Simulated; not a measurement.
# In4Zn4Tb2, a composed functional: a self-consistent calculation at fixed positions

Program: an electronic-structure code (development build), plane waves with its own PAW datasets. The cell is a known structure type with other elements put in, at an estimated volume. It was generated, and needn't be a real material.

## Input

Lengths are in Å, energies in eV and positions fractional. Keys for the starting density, mixing and convergence are left out.

```yaml
crystal:
  lattice:
    - [4.56568, 0.0, 0.0]
    - [0.0, 4.56568, 0.0]
    - [0.0, 0.0, 11.02967]
  atoms:
    - { symbol: In, position: [0.0, 0.5, 0.866] }
    - { symbol: In, position: [0.5, 0.0, 0.134] }
    - { symbol: Zn, position: [0.0, 0.5, 0.614] }
    - { symbol: Zn, position: [0.5, 0.0, 0.386] }
    - { symbol: Tb, position: [0.0, 0.5, 0.248] }
    - { symbol: Tb, position: [0.5, 0.0, 0.752] }
    - { symbol: In, position: [0.0, 0.0, 0.5] }
    - { symbol: In, position: [0.5, 0.5, 0.5] }
    - { symbol: Zn, position: [0.0, 0.0, 0.0] }
    - { symbol: Zn, position: [0.5, 0.5, 0.0] }
kpoints:
  mp_grid: { grid: [4, 4, 2], shift: [0.0, 0.0, 0.5] }
magnetization:
  spin_polarized: false
scf:
  occupations: { method: fermi_dirac }
  lower_state_search: standard
hamiltonian:
  pseudopotentials: { kind: paw }
  xc: { exchange: r2scan, correlation: pbesol }
basis:
  ecutwfc: 500
```

## Result

- Free energy: -55733.8109 eV per cell, -5573.3811 eV per atom (its zero depends on the PAW datasets)
- Energy extrapolated to zero smearing: -55733.6454 eV per cell
- Valence electrons: 138
- k-points at the start of the run: 16 (the crystal's symmetry wasn't imposed)
- Spin: not polarised

Electrons near each atom are the smooth valence density's integral over a sphere (radii in Å: In 1.40, Zn 1.40, Tb 1.40). The spheres may overlap, only waves up to 11 Å⁻¹ are summed, and the values aren't ionic charges.

| Atom | Electrons |
|---|---|
| In 1 | 11.60 |
| In 2 | 11.60 |
| Zn 3 | 11.47 |
| Zn 4 | 11.47 |
| Tb 5 | 16.62 |
| Tb 6 | 16.62 |
| In 7 | 11.67 |
| In 8 | 11.67 |
| Zn 9 | 11.26 |
| Zn 10 | 11.26 |

Long-wave Fourier components of the smooth valence density, as its integral over the cell times exp(-iG·r), in electrons:

| h k l | d, Å | Re | Im |
|---|---|---|---|
| 0 0 1 | 11.030 | -2.09 | 0.00 |
| 0 0 2 | 5.515 | 11.6 | 0.00 |
| 0 1 1 | 4.218 | 0.00 | 0.98 |
| 0 1 -1 | 4.218 | 0.00 | -0.98 |
| 1 0 1 | 4.218 | 0.00 | -0.99 |
| 1 0 -1 | 4.218 | 0.00 | 0.99 |
| 0 0 3 | 3.677 | -4.28 | 0.00 |
| 0 1 2 | 3.517 | 0.00 | 1.74 |
| 0 1 -2 | 3.517 | 0.00 | -1.74 |
| 1 0 2 | 3.517 | 0.00 | -1.74 |
| 1 0 -2 | 3.517 | 0.00 | 1.74 |
| 1 1 0 | 3.228 | -24.1 | 0.00 |
| 1 -1 0 | 3.228 | -24.1 | 0.00 |
| 1 1 1 | 3.098 | 3.94 | 0.00 |

This state isn't known to be the ground state.
